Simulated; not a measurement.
# PtCe3Co, a composed functional: a self-consistent calculation at fixed positions

Program: an electronic-structure code (development build), plane waves with its own PAW datasets. The cell is a known structure type with other elements put in, at an estimated volume. It was generated, and needn't be a real material.

## Input

Lengths are in Å, energies in eV and positions fractional. Keys for the starting density, mixing and convergence are left out.

```yaml
crystal:
  lattice:
    - [5.006828, 0.0, 0.0]
    - [0.0, 5.006828, 0.0]
    - [0.0, 0.0, 5.006828]
  atoms:
    - { symbol: Pt, position: [0.0, 0.0, 0.0] }
    - { symbol: Ce, position: [0.0, 0.5, 0.5] }
    - { symbol: Ce, position: [0.5, 0.0, 0.5] }
    - { symbol: Ce, position: [0.5, 0.5, 0.0] }
    - { symbol: Co, position: [0.5, 0.5, 0.5] }
kpoints:
  mp_grid: { grid: [2, 2, 2], shift: [0, 0, 0] }
magnetization:
  spin_polarized: false
scf:
  occupations: { method: fermi_dirac, width: 0.1052 }
hamiltonian:
  pseudopotentials: { kind: paw }
  xc:
    exchange: hjs_pbesol
    correlation: pbesol
    exx: { coeff: 0.347, omega: 0.172 }
basis:
  ecutwfc: 420
```

## Result

The hybrid ran on the mesh above. Its free energy and density were then corrected to a 4×4×4 mesh, by adding the change that a PBEsol run showed between the two meshes.

- Free energy: -37107.0741 eV per cell, -7421.4148 eV per atom (its zero depends on the PAW datasets)
- Valence electrons: 71
- k-points at the start of the run: 4
- Spin: not polarised

Electrons near each atom are the smooth valence density's integral over a sphere (radii in Å: Pt 1.40, Ce 1.40, Co 1.39). The spheres may overlap, only waves up to 11 Å⁻¹ are summed, and the values aren't ionic charges.

| Atom | Electrons |
|---|---|
| Pt 1 | 16.78 |
| Ce 2 | 9.37 |
| Ce 3 | 9.37 |
| Ce 4 | 9.37 |
| Co 5 | 17.74 |

Long-wave Fourier components of the smooth valence density, as its integral over the cell times exp(-iG·r), in electrons:

| h k l | d, Å | Re | Im |
|---|---|---|---|
| 0 0 1 | 5.007 | -8.40 | 0.00 |
| 0 1 0 | 5.007 | -8.40 | 0.00 |
| 1 0 0 | 5.007 | -8.40 | 0.00 |
| 0 1 1 | 3.540 | 20.7 | 0.00 |
| 0 1 -1 | 3.540 | 20.7 | 0.00 |
| 1 0 1 | 3.540 | 20.7 | 0.00 |
| 1 0 -1 | 3.540 | 20.7 | 0.00 |
| 1 1 0 | 3.540 | 20.7 | 0.00 |
| 1 -1 0 | 3.540 | 20.7 | 0.00 |
| 1 1 1 | 2.891 | 10.3 | 0.00 |
| 1 1 -1 | 2.891 | 10.3 | 0.00 |
| 1 -1 1 | 2.891 | 10.3 | 0.00 |
| 1 -1 -1 | 2.891 | 10.3 | 0.00 |
| 0 0 2 | 2.503 | 29.2 | 0.00 |

This state isn't known to be the ground state.
